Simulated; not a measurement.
# Si2Nb, PBE: a self-consistent calculation at fixed positions

Program: an electronic-structure code (development build), plane waves with its own PAW datasets. The cell is disordered. It was generated, and needn't be a real material.

## Input

Lengths are in Å, energies in eV and positions fractional. Keys for the starting density, mixing and convergence are left out.

```yaml
crystal:
  lattice:
    - [3.151152, 0.15976, 0.066965]
    - [-0.65377, 3.100399, -0.123045]
    - [-0.117033, -0.029691, 3.229557]
  atoms:
    - { symbol: Si, position: [0.003021, 0.667868, 0.994332] }
    - { symbol: Si, position: [0.622929, 0.708211, 0.457096] }
    - { symbol: Nb, position: [0.462098, 0.200015, 0.927986] }
kpoints:
  mp_grid: { grid: [6, 6, 6], shift: [0.0, 0.0, 0.0] }
magnetization:
  spin_polarized: false
scf:
  occupations: { method: fermi_dirac }
  lower_state_search: "off"
hamiltonian:
  pseudopotentials: { kind: paw }
  xc: pbe
basis:
  ecutwfc: 420
```

## Result

- Free energy: -5815.7567 eV per cell, -1938.5856 eV per atom (its zero depends on the PAW datasets)
- Energy extrapolated to zero smearing: -5815.7358 eV per cell
- Valence electrons: 21
- k-points at the start of the run: 112
- Spin: not polarised

Electrons near each atom are the smooth valence density's integral over a sphere (radii in Å: Si 1.40, Nb 1.40). The spheres may overlap, only waves up to 11 Å⁻¹ are summed, and the values aren't ionic charges.

| Atom | Electrons |
|---|---|
| Si 1 | 5.92 |
| Si 2 | 5.27 |
| Nb 3 | 13.17 |

Long-wave Fourier components of the smooth valence density, as its integral over the cell times exp(-iG·r), in electrons:

| h k l | d, Å | Re | Im |
|---|---|---|---|
| 0 0 1 | 3.228 | 6.85 | 2.94 |
| 0 1 0 | 3.129 | 1.23 | -4.60 |
| 1 0 0 | 3.116 | -6.67 | -0.77 |
| 1 -1 0 | 2.406 | -0.20 | -5.45 |
| 0 1 -1 | 2.297 | -0.87 | -4.80 |
| 1 0 -1 | 2.267 | -4.13 | 0.73 |
| 1 0 1 | 2.218 | -2.97 | -3.04 |
| 0 1 1 | 2.200 | 3.08 | -3.18 |
| 1 1 0 | 2.052 | -2.16 | 3.25 |
| 1 -1 1 | 1.944 | 1.23 | -3.39 |
| 1 -1 -1 | 1.914 | -1.68 | -2.92 |
| 1 1 -1 | 1.766 | -0.30 | 2.54 |
| 1 1 1 | 1.699 | -2.11 | 1.07 |
| 0 0 2 | 1.614 | 0.94 | 1.61 |

This state isn't known to be the ground state.
